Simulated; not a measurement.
# MnSnIr, PBE with spin-orbit coupling: a self-consistent calculation at fixed positions

Program: an electronic-structure code (development build), plane waves with its own PAW datasets. The cell is strained, with displaced atoms. It was generated, and needn't be a real material.

## Input

Lengths are in Å, energies in eV and positions fractional. Keys for the starting density, mixing and convergence are left out.

```yaml
crystal:
  lattice:
    - [-0.040667, 3.101608, 3.066613]
    - [3.06001, -0.033932, 3.059877]
    - [3.024441, 3.059304, 0.001637]
  atoms:
    - { symbol: Mn, position: [0.00201, 0.994517, 0.060004], spin: 4.5, spin_axis: [-0.00932, 0.71108, 0.70305] }
    - { symbol: Sn, position: [0.270884, 0.256079, 0.261521] }
    - { symbol: Ir, position: [0.500727, 0.511234, 0.464935], spin: 1, spin_axis: [-0.00932, 0.71108, 0.70305] }
kpoints:
  mp_grid: { grid: [5, 5, 5], shift: [0.5, 0.0, 0.5] }
magnetization:
  noncollinear: true
  spin_orbit: true
scf:
  occupations: { method: gaussian, width: 0.0446 }
hamiltonian:
  pseudopotentials: { kind: paw_fr }
  xc: pbe
basis:
  ecutwfc: 420
```

## Result

- Free energy: -21891.1892 eV per cell, -7297.0631 eV per atom (its zero depends on the PAW datasets)
- Energy extrapolated to zero smearing: -21891.1885 eV per cell
- Valence electrons: 46
- k-points at the start of the run: 125
- Spin: spinor wavefunctions
- Total spin moment of the cell: about (-2.6, -1.2, 2.0) μB

Electrons near each atom are the smooth valence density's integral over a sphere (radii in Å: Mn 1.40, Sn 1.40, Ir 1.40). The spheres may overlap, only waves up to 11 Å⁻¹ are summed, and the values aren't ionic charges. The spin moments are the program's own, under a smooth weight round each atom that overlaps its neighbours', so an atom can show some of a neighbour's spin and they needn't add up to the total.

| Atom | Electrons | Spin moment (x, y, z), μB |
|---|---|---|
| Mn 1 | 14.23 | -2.39, -1.18, 1.92 |
| Sn 2 | 12.71 | 0.01, 0.01, -0.01 |
| Ir 3 | 15.97 | -0.02, -0.01, 0.01 |

Long-wave Fourier components of the smooth valence density, as the integral over the cell of the density times exp(-iG·r), in electrons:

| h k l | d, Å | Re | Im |
|---|---|---|---|
| 1 0 0 | 3.584 | -1.43 | -9.32 |
| 0 1 0 | 3.573 | -0.53 | -8.06 |
| 1 1 1 | 3.521 | 1.45 | 3.26 |
| 0 0 1 | 3.519 | -1.32 | -15.9 |
| 1 0 1 | 3.097 | 11.5 | -0.09 |
| 1 1 0 | 3.062 | 12.4 | 0.89 |
| 0 1 1 | 3.062 | 11.6 | -1.08 |
| 1 -1 0 | 2.205 | 20.8 | -0.49 |
| 2 1 1 | 2.180 | 19.5 | -4.12 |
| 0 1 -1 | 2.175 | 19.6 | 1.59 |
| 1 0 -1 | 2.167 | 19.8 | 1.11 |
| 1 2 1 | 2.163 | 19.7 | -3.65 |
| 1 1 2 | 2.151 | 17.4 | -4.86 |
| 2 0 1 | 1.878 | 3.15 | 0.65 |

This state isn't known to be the ground state.
